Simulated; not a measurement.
# LuPd3, a composed functional: a self-consistent calculation at fixed positions

Program: an electronic-structure code (development build), plane waves with its own PAW datasets. The cell matches entry 1523562 of the Crystallography Open Database, at 0.995 times its volume per atom.

## Input

Lengths are in Å, energies in eV and positions fractional. Keys for the starting density, mixing and convergence are left out.

```yaml
crystal:
  lattice:
    - [4.02263609, 0.0, 0.0]
    - [0.0, 4.02263609, 0.0]
    - [0.0, 0.0, 4.02263609]
  atoms:
    - { symbol: Lu, position: [0.0, 0.0, 0.0] }
    - { symbol: Pd, position: [0.0, 0.5, 0.5] }
    - { symbol: Pd, position: [0.5, 0.0, 0.5] }
    - { symbol: Pd, position: [0.5, 0.5, 0.0] }
kpoints:
  mp_grid: { grid: [5, 5, 5], shift: [0.0, 0.0, 0.0] }
magnetization:
  spin_polarized: false
scf:
  occupations: { method: fermi_dirac }
  lower_state_search: "off"
hamiltonian:
  pseudopotentials: { kind: paw }
  xc: { exchange: { rpbe: 0.28, b88: 0.72 }, correlation: lyp }
basis:
  ecutwfc: 420
```

## Result

- Free energy: -35707.3690 eV per cell, -8926.8423 eV per atom (its zero depends on the PAW datasets)
- Energy extrapolated to zero smearing: -35707.3261 eV per cell
- Valence electrons: 79
- k-points at the start of the run: 10
- Spin: not polarised

Electrons near each atom are the smooth valence density's integral over a sphere (radii in Å: Lu 1.40, Pd 1.40). The spheres may overlap, only waves up to 11 Å⁻¹ are summed, and the values aren't ionic charges.

| Atom | Electrons |
|---|---|
| Lu 1 | 23.12 |
| Pd 2 | 17.45 |
| Pd 3 | 17.45 |
| Pd 4 | 17.45 |

Long-wave Fourier components of the smooth valence density, as its integral over the cell times exp(-iG·r), in electrons:

| h k l | d, Å | Re | Im |
|---|---|---|---|
| 0 0 1 | 4.023 | 5.79 | 0.00 |
| 0 1 0 | 4.023 | 5.79 | 0.00 |
| 1 0 0 | 4.023 | 5.79 | 0.00 |
| 0 1 1 | 2.844 | 5.49 | 0.00 |
| 0 1 -1 | 2.844 | 5.49 | 0.00 |
| 1 0 1 | 2.844 | 5.49 | 0.00 |
| 1 0 -1 | 2.844 | 5.49 | 0.00 |
| 1 1 0 | 2.844 | 5.49 | 0.00 |
| 1 -1 0 | 2.844 | 5.49 | 0.00 |
| 1 1 1 | 2.322 | 41.6 | 0.00 |
| 1 1 -1 | 2.322 | 41.6 | 0.00 |
| 1 -1 1 | 2.322 | 41.6 | 0.00 |
| 1 -1 -1 | 2.322 | 41.6 | 0.00 |
| 0 0 2 | 2.011 | 35.0 | 0.00 |

This state isn't known to be the ground state.
